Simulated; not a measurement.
# Cs2I6Pt, PBE: a self-consistent calculation at fixed positions

Program: an electronic-structure code (development build), plane waves with its own PAW datasets. The cell is a known structure type with other elements put in, then strained and with its atoms displaced. It was generated, and needn't be a real material.

## Input

Lengths are in Å, energies in eV and positions fractional. Keys for the starting density, mixing and convergence are left out.

```yaml
crystal:
  lattice:
    - [0.096001, 5.800247, 5.620166]
    - [5.733113, 0.078083, 5.638085]
    - [5.73531, 5.820362, 0.075885]
  atoms:
    - { symbol: Cs, position: [0.24361, 0.253355, 0.241609] }
    - { symbol: Cs, position: [0.757161, 0.754336, 0.742338] }
    - { symbol: I, position: [0.25849, 0.217857, 0.755945] }
    - { symbol: I, position: [0.763368, 0.745522, 0.245506] }
    - { symbol: I, position: [0.742018, 0.233497, 0.23652] }
    - { symbol: I, position: [0.226563, 0.782229, 0.771331] }
    - { symbol: I, position: [0.267176, 0.763109, 0.217934] }
    - { symbol: I, position: [0.766158, 0.217917, 0.770176] }
    - { symbol: Pt, position: [0.992197, 0.013141, 0.002952] }
kpoints:
  mp_grid: { grid: [3, 3, 3], shift: [0.0, 0.0, 0.0] }
magnetization:
  spin_polarized: false
scf:
  occupations: { method: cold, width: 0.1397 }
  lower_state_search: "off"
hamiltonian:
  pseudopotentials: { kind: paw }
  xc: pbe
basis:
  ecutwfc: 420
```

## Result

- Free energy: -68949.0172 eV per cell, -7661.0019 eV per atom (its zero depends on the PAW datasets)
- Energy extrapolated to zero smearing: -68949.0172 eV per cell
- Valence electrons: 138
- k-points at the start of the run: 14
- Spin: not polarised

Electrons near each atom are the smooth valence density's integral over a sphere (radii in Å: Cs 1.40, I 1.40, Pt 1.40). The spheres may overlap, only waves up to 11 Å⁻¹ are summed, and the values aren't ionic charges.

| Atom | Electrons |
|---|---|
| Cs 1 | 6.69 |
| Cs 2 | 6.69 |
| I 3 | 15.11 |
| I 4 | 15.07 |
| I 5 | 15.14 |
| I 6 | 15.12 |
| I 7 | 15.07 |
| I 8 | 15.10 |
| Pt 9 | 16.99 |

Long-wave Fourier components of the smooth valence density, as the integral over the cell of the density times exp(-iG·r), in electrons:

| h k l | d, Å | Re | Im |
|---|---|---|---|
| 1 1 1 | 6.657 | 24.4 | -0.60 |
| 0 1 0 | 6.538 | 27.4 | -0.94 |
| 0 0 1 | 6.537 | 25.2 | -0.23 |
| 1 0 0 | 6.508 | 18.3 | 0.88 |
| 1 0 1 | 5.770 | 31.8 | 1.81 |
| 0 1 1 | 5.685 | 32.0 | 6.13 |
| 1 1 0 | 5.590 | 31.0 | -1.39 |
| 1 1 2 | 4.085 | -0.75 | -0.05 |
| 2 1 1 | 4.035 | -2.74 | 6.65 |
| 1 2 1 | 4.019 | -0.52 | -3.81 |
| 1 -1 0 | 4.016 | -1.73 | -2.11 |
| 0 1 -1 | 3.995 | -1.01 | -5.64 |
| 1 0 -1 | 3.954 | -2.61 | -4.43 |
| 2 1 2 | 3.496 | 16.2 | 0.65 |

This state isn't known to be the ground state.
